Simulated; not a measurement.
# Br4Zn8N4Na2Mg2F8, PBE: a self-consistent calculation at fixed positions

Program: an electronic-structure code (development build), plane waves with its own PAW datasets. The cell is a stack of two films. It was generated, and needn't be a real material.

## Input

Lengths are in Å, energies in eV and positions fractional. Keys for the starting density, mixing and convergence are left out.

```yaml
crystal:
  lattice:
    - [7.572884, -0.003053, 0.000683]
    - [-0.002365, 5.85822, -0.013129]
    - [0.001007, -0.024991, 11.161441]
  atoms:
    - { symbol: Br, position: [0.943164, 0.96898, 0.10549] }
    - { symbol: Br, position: [0.191712, 0.481871, 0.20644] }
    - { symbol: Br, position: [0.447902, 0.47849, 0.516897] }
    - { symbol: Br, position: [0.690618, 0.979559, 0.414196] }
    - { symbol: Zn, position: [0.246425, 0.940548, 0.240198] }
    - { symbol: Zn, position: [0.889588, 0.451581, 0.07637] }
    - { symbol: Zn, position: [0.750432, 0.439639, 0.383999] }
    - { symbol: Zn, position: [0.38508, 0.935131, 0.543835] }
    - { symbol: Zn, position: [0.531615, 0.252364, 0.143523] }
    - { symbol: Zn, position: [0.594579, 0.756215, 0.168645] }
    - { symbol: Zn, position: [0.034828, 0.760708, 0.478047] }
    - { symbol: Zn, position: [0.102619, 0.253727, 0.458033] }
    - { symbol: "N", position: [0.43473, 0.97825, 0.113234] }
    - { symbol: "N", position: [0.692093, 0.476986, 0.197504] }
    - { symbol: "N", position: [0.951121, 0.474545, 0.510985] }
    - { symbol: "N", position: [0.189234, 0.971317, 0.425072] }
    - { symbol: Na, position: [0.755012, 0.022402, 0.9062] }
    - { symbol: Na, position: [0.027497, 0.515691, 0.705135] }
    - { symbol: Mg, position: [0.54277, 0.466081, 0.782828] }
    - { symbol: Mg, position: [0.234855, 0.97691, 0.833073] }
    - { symbol: F, position: [0.681901, 0.756111, 0.758725] }
    - { symbol: F, position: [0.088354, 0.257865, 0.85586] }
    - { symbol: F, position: [0.326213, 0.636512, 0.819211] }
    - { symbol: F, position: [0.444313, 0.13534, 0.797071] }
    - { symbol: F, position: [0.756378, 0.282962, 0.746273] }
    - { symbol: F, position: [0.017942, 0.785219, 0.867837] }
    - { symbol: F, position: [0.614247, 0.454465, 0.932133] }
    - { symbol: F, position: [0.1703, 0.956604, 0.681003] }
kpoints:
  mp_grid: { grid: [3, 3, 2], shift: [0.5, 0.0, 0.5] }
magnetization:
  spin_polarized: false
scf:
  occupations: { method: cold, width: 0.0144 }
  lower_state_search: "off"
hamiltonian:
  pseudopotentials: { kind: paw }
  xc: pbe
basis:
  ecutwfc: 420
```

## Result

- Free energy: -52517.7481 eV per cell, -1875.6339 eV per atom (its zero depends on the PAW datasets)
- Energy extrapolated to zero smearing: -52517.7482 eV per cell
- Valence electrons: 238
- k-points at the start of the run: 9
- Spin: not polarised

Electrons near each atom are the smooth valence density's integral over a sphere (radii in Å: Br 1.40, Zn 1.40, N 1.02, Na 1.40, Mg 1.40, F 0.96). The spheres may overlap, only waves up to 11 Å⁻¹ are summed, and the values aren't ionic charges.

| Atom | Electrons |
|---|---|
| Br 1 | 6.05 |
| Br 2 | 6.05 |
| Br 3 | 6.06 |
| Br 4 | 6.05 |
| Zn 5 | 11.20 |
| Zn 6 | 10.88 |
| Zn 7 | 11.10 |
| Zn 8 | 10.99 |
| Zn 9 | 11.81 |
| Zn 10 | 11.78 |
| Zn 11 | 11.92 |
| Zn 12 | 11.90 |
| N 13 | 4.80 |
| N 14 | 4.88 |
| N 15 | 4.83 |
| N 16 | 4.97 |
| Na 17 | 8.27 |
| Na 18 | 8.31 |
| Mg 19 | 10.11 |
| Mg 20 | 10.12 |
| F 21 | 6.62 |
| F 22 | 6.65 |
| F 23 | 6.70 |
| F 24 | 6.73 |
| F 25 | 6.63 |
| F 26 | 6.65 |
| F 27 | 6.72 |
| F 28 | 6.72 |

Long-wave Fourier components of the smooth valence density, as its integral over the cell times exp(-iG·r), in electrons:

| h k l | d, Å | Re | Im |
|---|---|---|---|
| 0 0 1 | 11.161 | 1.41 | 9.63 |
| 1 0 0 | 7.573 | -0.55 | -2.10 |
| 1 0 1 | 6.267 | -7.01 | 25.2 |
| 1 0 -1 | 6.266 | -27.0 | 16.4 |
| 0 1 0 | 5.858 | 0.39 | 0.41 |
| 0 0 2 | 5.581 | -15.6 | 11.9 |
| 0 1 -1 | 5.197 | -0.93 | -6.28 |
| 0 1 1 | 5.178 | -2.44 | -5.72 |
| 1 -1 0 | 4.635 | -15.8 | -42.3 |
| 1 1 0 | 4.632 | 5.30 | -35.7 |
| 1 0 2 | 4.493 | 24.0 | 19.1 |
| 1 0 -2 | 4.492 | 22.6 | -8.87 |
| 1 -1 1 | 4.286 | 4.83 | 7.55 |
| 1 1 -1 | 4.283 | 17.3 | 1.77 |

This state isn't known to be the ground state.
